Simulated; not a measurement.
# SrCl6, PBE0: a self-consistent calculation at fixed positions

Program: an electronic-structure code (development build), plane waves with its own PAW datasets. The system is an isolated atom, molecule or cluster in a periodic box.

## Input

Lengths are in Å, energies in eV and positions fractional. Keys for the starting density, mixing and convergence are left out.

```yaml
crystal:
  lattice:
    - [14.373266, 0.0, 0.0]
    - [0.0, 14.373266, 0.0]
    - [0.0, 0.0, 14.373266]
  atoms:
    - { symbol: Sr, position: [0.5, 0.5, 0.5], spin: 0.2857 }
    - { symbol: Cl, position: [0.703787445, 0.5, 0.5], spin: 0.2857 }
    - { symbol: Cl, position: [0.5, 0.703787445, 0.5], spin: 0.2857 }
    - { symbol: Cl, position: [0.296212555, 0.5, 0.5], spin: 0.2857 }
    - { symbol: Cl, position: [0.5, 0.296212555, 0.5], spin: 0.2857 }
    - { symbol: Cl, position: [0.5, 0.5, 0.703787445], spin: 0.2857 }
    - { symbol: Cl, position: [0.5, 0.5, 0.296212555], spin: 0.2857 }
kpoints:
  mp_grid: { grid: [1, 1, 1], shift: [0, 0, 0] }
magnetization:
  spin_polarized: true
scf:
  occupations: { method: fermi_dirac }
hamiltonian:
  pseudopotentials: { kind: paw }
  xc: pbe0
basis:
  ecutwfc: 420
```

## Result

- Free energy: -10029.6179 eV per cell, -1432.8026 eV per atom (its zero depends on the PAW datasets)
- Valence electrons: 52
- Spin: collinear
- Total spin moment of the cell: about 4.0 μB

Electrons near each atom are the smooth valence density's integral over a sphere (radii in Å: Sr 1.40, Cl 1.28). The spheres may overlap, only waves up to 11 Å⁻¹ are summed, and the values aren't ionic charges. The spin moments are the program's own, from other spheres that don't overlap.

| Atom | Electrons | Spin moment, μB |
|---|---|---|
| Sr 1 | 7.97 | -0.01 |
| Cl 2 | 5.97 | 0.59 |
| Cl 3 | 5.97 | 0.59 |
| Cl 4 | 5.97 | 0.59 |
| Cl 5 | 5.97 | 0.59 |
| Cl 6 | 5.97 | 0.59 |
| Cl 7 | 5.97 | 0.59 |

Long-wave Fourier components of the smooth valence density, as its integral over the cell times exp(-iG·r), in electrons:

| h k l | d, Å | Re | Im |
|---|---|---|---|
| 0 0 1 | 14.373 | -40.5 | 0.00 |
| 0 1 0 | 14.373 | -40.5 | 0.00 |
| 1 0 0 | 14.373 | -40.5 | 0.00 |
| 0 1 1 | 10.163 | 29.6 | 0.00 |
| 0 1 -1 | 10.163 | 29.7 | 0.00 |
| 1 0 1 | 10.163 | 29.7 | 0.00 |
| 1 0 -1 | 10.163 | 29.6 | 0.00 |
| 1 1 0 | 10.163 | 29.6 | 0.00 |
| 1 -1 0 | 10.163 | 29.7 | 0.00 |
| 1 1 1 | 8.298 | -19.5 | 0.00 |
| 1 1 -1 | 8.298 | -19.5 | 0.00 |
| 1 -1 1 | 8.298 | -19.4 | 0.00 |
| 1 -1 -1 | 8.298 | -19.5 | 0.00 |
| 0 0 2 | 7.187 | 22.6 | 0.00 |

This state isn't known to be the ground state.
